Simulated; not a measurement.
# Ga2Na2P4K4, r2SCAN: a self-consistent calculation at fixed positions

Program: an electronic-structure code (development build), plane waves with its own PAW datasets. The cell is disordered. It was generated, and needn't be a real material.

## Input

Lengths are in Å, energies in eV and positions fractional. Keys for the starting density, mixing and convergence are left out.

```yaml
crystal:
  lattice:
    - [6.728483, -1.05338, -1.091599]
    - [-0.576371, 6.928011, -0.849487]
    - [-0.115328, 1.119319, 7.353708]
  atoms:
    - { symbol: Ga, position: [0.733272, 0.885813, 0.790474] }
    - { symbol: Ga, position: [0.735373, 0.823741, 0.440856] }
    - { symbol: Na, position: [0.897746, 0.712003, 0.134173] }
    - { symbol: Na, position: [0.554249, 0.462812, 0.597849] }
    - { symbol: P, position: [0.310761, 0.773797, 0.693976] }
    - { symbol: P, position: [0.505987, 0.603103, 0.924412] }
    - { symbol: P, position: [0.470416, 0.564431, 0.23505] }
    - { symbol: P, position: [0.205484, 0.599408, 0.400345] }
    - { symbol: K, position: [0.025954, 0.427193, 0.827078] }
    - { symbol: K, position: [0.291243, 0.045891, 0.369812] }
    - { symbol: K, position: [0.833147, 0.268159, 0.347323] }
    - { symbol: K, position: [0.448381, 0.140795, 0.931764] }
kpoints:
  mp_grid: { grid: [3, 3, 3], shift: [0.0, 0.0, 0.5] }
magnetization:
  spin_polarized: false
scf:
  occupations: { method: fermi_dirac }
  lower_state_search: "off"
hamiltonian:
  pseudopotentials: { kind: paw }
  xc: r2scan
basis:
  ecutwfc: 500
```

## Result

- Free energy: -19764.7619 eV per cell, -1647.0635 eV per atom (its zero depends on the PAW datasets)
- Energy extrapolated to zero smearing: -19764.6880 eV per cell
- Valence electrons: 100
- k-points at the start of the run: 14
- Spin: not polarised

Electrons near each atom are the smooth valence density's integral over a sphere (radii in Å: Ga 1.40, Na 1.40, P 1.39, K 1.40). The spheres may overlap, only waves up to 11 Å⁻¹ are summed, and the values aren't ionic charges.

| Atom | Electrons |
|---|---|
| Ga 1 | 11.87 |
| Ga 2 | 11.87 |
| Na 3 | 8.32 |
| Na 4 | 8.38 |
| P 5 | 4.36 |
| P 6 | 4.52 |
| P 7 | 4.43 |
| P 8 | 4.39 |
| K 9 | 7.84 |
| K 10 | 7.87 |
| K 11 | 7.89 |
| K 12 | 7.86 |

Long-wave Fourier components of the smooth valence density, as the integral over the cell of the density times exp(-iG·r), in electrons:

| h k l | d, Å | Re | Im |
|---|---|---|---|
| 0 0 1 | 7.297 | -9.45 | 3.17 |
| 0 1 0 | 6.844 | -1.04 | 16.4 |
| 1 0 0 | 6.614 | -9.89 | 18.6 |
| 1 0 -1 | 5.451 | 5.64 | 3.96 |
| 1 -1 0 | 5.352 | 11.1 | 4.42 |
| 0 1 -1 | 5.021 | -0.57 | -2.61 |
| 0 1 1 | 4.963 | -1.80 | -3.21 |
| 1 -1 -1 | 4.654 | 5.86 | -5.47 |
| 1 0 1 | 4.489 | 1.10 | -11.8 |
| 1 1 0 | 4.323 | -16.7 | 6.52 |
| 1 -1 1 | 4.042 | -16.8 | -4.52 |
| 1 1 -1 | 3.958 | -5.03 | 11.0 |
| 0 0 2 | 3.648 | -4.06 | 21.2 |
| 1 1 1 | 3.519 | -14.3 | 2.50 |

This state isn't known to be the ground state.
